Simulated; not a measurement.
# S6Al4, PBE: a self-consistent calculation at fixed positions

Program: an electronic-structure code (development build), plane waves with its own PAW datasets. The cell is a known structure type with other elements put in, at an estimated volume. It was generated, and needn't be a real material.

## Input

Lengths are in Å, energies in eV and positions fractional. Keys for the starting density, mixing and convergence are left out.

```yaml
crystal:
  lattice:
    - [0.0, 6.339672, 0.0]
    - [5.50129, -3.169836, 0.0]
    - [3.561727, 0.0, -5.904354]
  atoms:
    - { symbol: S, position: [0.75, 0.3334, 0.0] }
    - { symbol: S, position: [0.5834, 0.3334, 0.5] }
    - { symbol: S, position: [0.0833, 0.0, 0.0] }
    - { symbol: S, position: [0.9167, 0.0, 0.5] }
    - { symbol: S, position: [0.4166, 0.6666, 0.0] }
    - { symbol: S, position: [0.25, 0.6666, 0.5] }
    - { symbol: Al, position: [0.4583, 0.0832, 0.875] }
    - { symbol: Al, position: [0.6249, 0.0832, 0.375] }
    - { symbol: Al, position: [0.125, 0.4166, 0.875] }
    - { symbol: Al, position: [0.2916, 0.4166, 0.375] }
kpoints:
  mp_grid: { grid: [4, 4, 3], shift: [0.0, 0.5, 0.0] }
magnetization:
  spin_polarized: false
scf:
  occupations: { method: fermi_dirac }
  lower_state_search: "off"
hamiltonian:
  pseudopotentials: { kind: paw }
  xc: pbe
basis:
  ecutwfc: 420
```

## Result

- Free energy: -7572.3395 eV per cell, -757.2339 eV per atom (its zero depends on the PAW datasets)
- Energy extrapolated to zero smearing: -7572.3395 eV per cell
- Valence electrons: 48
- k-points at the start of the run: 16
- Spin: not polarised

Electrons near each atom are the smooth valence density's integral over a sphere (radii in Å: S 1.32, Al 1.40). The spheres may overlap, only waves up to 11 Å⁻¹ are summed, and the values aren't ionic charges.

| Atom | Electrons |
|---|---|
| S 1 | 5.58 |
| S 2 | 5.58 |
| S 3 | 5.42 |
| S 4 | 5.42 |
| S 5 | 5.58 |
| S 6 | 5.58 |
| Al 7 | 2.60 |
| Al 8 | 2.60 |
| Al 9 | 2.59 |
| Al 10 | 2.59 |

Long-wave Fourier components of the smooth valence density, as the integral over the cell of the density times exp(-iG·r), in electrons:

| h k l | d, Å | Re | Im |
|---|---|---|---|
| 1 0 0 | 5.260 | -1.70 | -2.00 |
| 1 -1 0 | 5.260 | -1.70 | 2.00 |
| 0 1 0 | 4.711 | 0.30 | -2.85 |
| 1 0 1 | 4.649 | 1.36 | -0.20 |
| 1 -1 -1 | 4.649 | -1.36 | -0.20 |
| 1 0 -1 | 3.463 | -0.05 | -0.72 |
| 1 -1 1 | 3.463 | 0.05 | -0.72 |
| 0 1 2 | 3.420 | 1.41 | -0.01 |
| 1 1 1 | 3.174 | -0.02 | -10.0 |
| 1 -2 -1 | 3.174 | 0.02 | -10.0 |
| 2 -1 0 | 3.170 | 10.0 | 0.00 |
| 1 0 2 | 2.965 | 0.32 | -0.44 |
| 1 -1 -2 | 2.965 | 0.32 | 0.44 |
| 0 0 2 | 2.952 | 15.7 | 1.80 |

This state isn't known to be the ground state.
